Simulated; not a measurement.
# Bi2PbSe2S2, a composed functional: a self-consistent calculation at fixed positions

Program: an electronic-structure code (development build), plane waves with its own PAW datasets. The cell is a known structure type with other elements put in, then strained and with its atoms displaced. It was generated, and needn't be a real material.

## Input

Lengths are in Å, energies in eV and positions fractional. Keys for the starting density, mixing and convergence are left out.

```yaml
crystal:
  lattice:
    - [2.104106, 3.685028, 0.022718]
    - [-2.097797, 3.681386, 0.007367]
    - [0.046325, -2.400676, 13.473794]
  atoms:
    - { symbol: Bi, position: [0.551411, 0.589496, 0.74425] }
    - { symbol: Bi, position: [0.410516, 0.432694, 0.251467] }
    - { symbol: Pb, position: [0.97213, 0.023424, 0.987513] }
    - { symbol: Se, position: [0.890684, 0.871089, 0.591287] }
    - { symbol: Se, position: [0.08706, 0.190507, 0.378637] }
    - { symbol: S, position: [0.27399, 0.321026, 0.886711] }
    - { symbol: S, position: [0.731785, 0.727454, 0.133385] }
kpoints:
  mp_grid: { grid: [3, 3, 1], shift: [0, 0, 0] }
magnetization:
  spin_polarized: false
scf:
  occupations: { method: fermi_dirac }
hamiltonian:
  pseudopotentials: { kind: paw }
  xc:
    exchange: hjs_pbesol
    correlation: pbesol
    exx: { coeff: 0.332, omega: 0.229 }
basis:
  ecutwfc: 420
```

## Result

The hybrid ran on the mesh above. Its free energy and density were then corrected to a 5×5×2 mesh, by adding the change that a PBEsol run showed between the two meshes.

- Free energy: -49082.0898 eV per cell, -7011.7271 eV per atom (its zero depends on the PAW datasets)
- Valence electrons: 88
- k-points at the start of the run: 5
- Spin: not polarised

Electrons near each atom are the smooth valence density's integral over a sphere (radii in Å: Bi 1.40, Pb 1.40, Se 1.40, S 1.32). The spheres may overlap, only waves up to 11 Å⁻¹ are summed, and the values aren't ionic charges.

| Atom | Electrons |
|---|---|
| Bi 1 | 12.49 |
| Bi 2 | 12.54 |
| Pb 3 | 11.86 |
| Se 4 | 14.64 |
| Se 5 | 14.83 |
| S 6 | 5.28 |
| S 7 | 5.23 |

Long-wave Fourier components of the smooth valence density, as its integral over the cell times exp(-iG·r), in electrons:

| h k l | d, Å | Re | Im |
|---|---|---|---|
| 0 0 1 | 13.483 | -3.56 | -1.85 |
| 0 0 2 | 6.742 | -6.76 | 2.38 |
| 0 0 3 | 4.494 | 16.5 | 6.59 |
| 1 1 -1 | 3.665 | 6.65 | -4.09 |
| 1 0 0 | 3.641 | 10.8 | 0.88 |
| 0 1 0 | 3.632 | 3.13 | -2.39 |
| 1 1 0 | 3.629 | 12.4 | 1.89 |
| 0 1 -1 | 3.591 | 13.9 | -2.81 |
| 1 0 -1 | 3.588 | 4.78 | 1.70 |
| 1 1 -2 | 3.452 | -21.0 | 5.65 |
| 1 0 1 | 3.447 | -18.3 | -2.98 |
| 0 1 1 | 3.428 | -18.8 | 1.49 |
| 0 0 4 | 3.371 | -0.26 | -2.58 |
| 1 1 1 | 3.362 | 2.73 | 3.59 |

This state isn't known to be the ground state.
